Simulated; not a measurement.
# B3La3Pt6, r2SCAN: a self-consistent calculation at fixed positions

Program: an electronic-structure code (development build), plane waves with its own PAW datasets. The cell is strained, with displaced atoms. It was generated, and needn't be a real material.

## Input

Lengths are in Å, energies in eV and positions fractional. Keys for the starting density, mixing and convergence are left out.

```yaml
crystal:
  lattice:
    - [5.584589, 0.02907, 0.011763]
    - [-2.767119, 4.770528, 0.0463]
    - [0.016823, 0.086175, 7.865988]
  atoms:
    - { symbol: B, position: [0.468622, 0.970259, 0.521289] }
    - { symbol: B, position: [0.493968, 0.47982, 0.80928] }
    - { symbol: B, position: [0.978516, 0.467423, 0.176943] }
    - { symbol: La, position: [0.501026, 0.013114, 0.00319] }
    - { symbol: La, position: [0.499717, 0.455655, 0.348045] }
    - { symbol: La, position: [0.005044, 0.510883, 0.672589] }
    - { symbol: Pt, position: [0.117763, 0.273133, 0.991659] }
    - { symbol: Pt, position: [0.841649, 0.154931, 0.351614] }
    - { symbol: Pt, position: [0.700462, 0.783615, 0.653182] }
    - { symbol: Pt, position: [0.875391, 0.700719, 0.007316] }
    - { symbol: Pt, position: [0.150136, 0.833679, 0.318268] }
    - { symbol: Pt, position: [0.322205, 0.186659, 0.676783] }
kpoints:
  mp_grid: { grid: [4, 4, 3], shift: [0.5, 0.0, 0.0] }
magnetization:
  spin_polarized: false
scf:
  occupations: { method: cold, width: 0.2588 }
  lower_state_search: "off"
hamiltonian:
  pseudopotentials: { kind: paw }
  xc: r2scan
basis:
  ecutwfc: 500
```

## Result

- Free energy: -94493.7681 eV per cell, -7874.4807 eV per atom (its zero depends on the PAW datasets)
- Energy extrapolated to zero smearing: -94493.7692 eV per cell
- Valence electrons: 150
- k-points at the start of the run: 24
- Spin: not polarised

Electrons near each atom are the smooth valence density's integral over a sphere (radii in Å: B 1.15, La 1.40, Pt 1.40). The spheres may overlap, only waves up to 11 Å⁻¹ are summed, and the values aren't ionic charges.

| Atom | Electrons |
|---|---|
| B 1 | 2.89 |
| B 2 | 3.80 |
| B 3 | 3.24 |
| La 4 | 8.25 |
| La 5 | 8.30 |
| La 6 | 8.33 |
| Pt 7 | 17.15 |
| Pt 8 | 17.22 |
| Pt 9 | 17.36 |
| Pt 10 | 17.15 |
| Pt 11 | 17.20 |
| Pt 12 | 17.56 |

Long-wave Fourier components of the smooth valence density, as the integral over the cell of the density times exp(-iG·r), in electrons:

| h k l | d, Å | Re | Im |
|---|---|---|---|
| 0 0 1 | 7.864 | -1.42 | 1.05 |
| 1 0 0 | 4.845 | 17.7 | 1.26 |
| 1 -1 0 | 4.801 | 16.0 | -7.34 |
| 0 1 0 | 4.784 | 8.67 | -1.55 |
| 1 0 1 | 4.152 | 14.7 | -18.5 |
| 0 1 1 | 4.127 | -7.30 | -6.94 |
| 1 -1 -1 | 4.112 | 3.43 | -22.3 |
| 1 0 -1 | 4.098 | 12.8 | 12.1 |
| 1 -1 1 | 4.085 | 4.09 | 18.5 |
| 0 1 -1 | 4.048 | -10.0 | 4.69 |
| 0 0 2 | 3.932 | 1.16 | -0.35 |
| 1 0 2 | 3.075 | 9.34 | 14.8 |
| 0 1 2 | 3.071 | 4.05 | 2.87 |
| 1 -1 -2 | 3.053 | 7.37 | 18.7 |

This state isn't known to be the ground state.
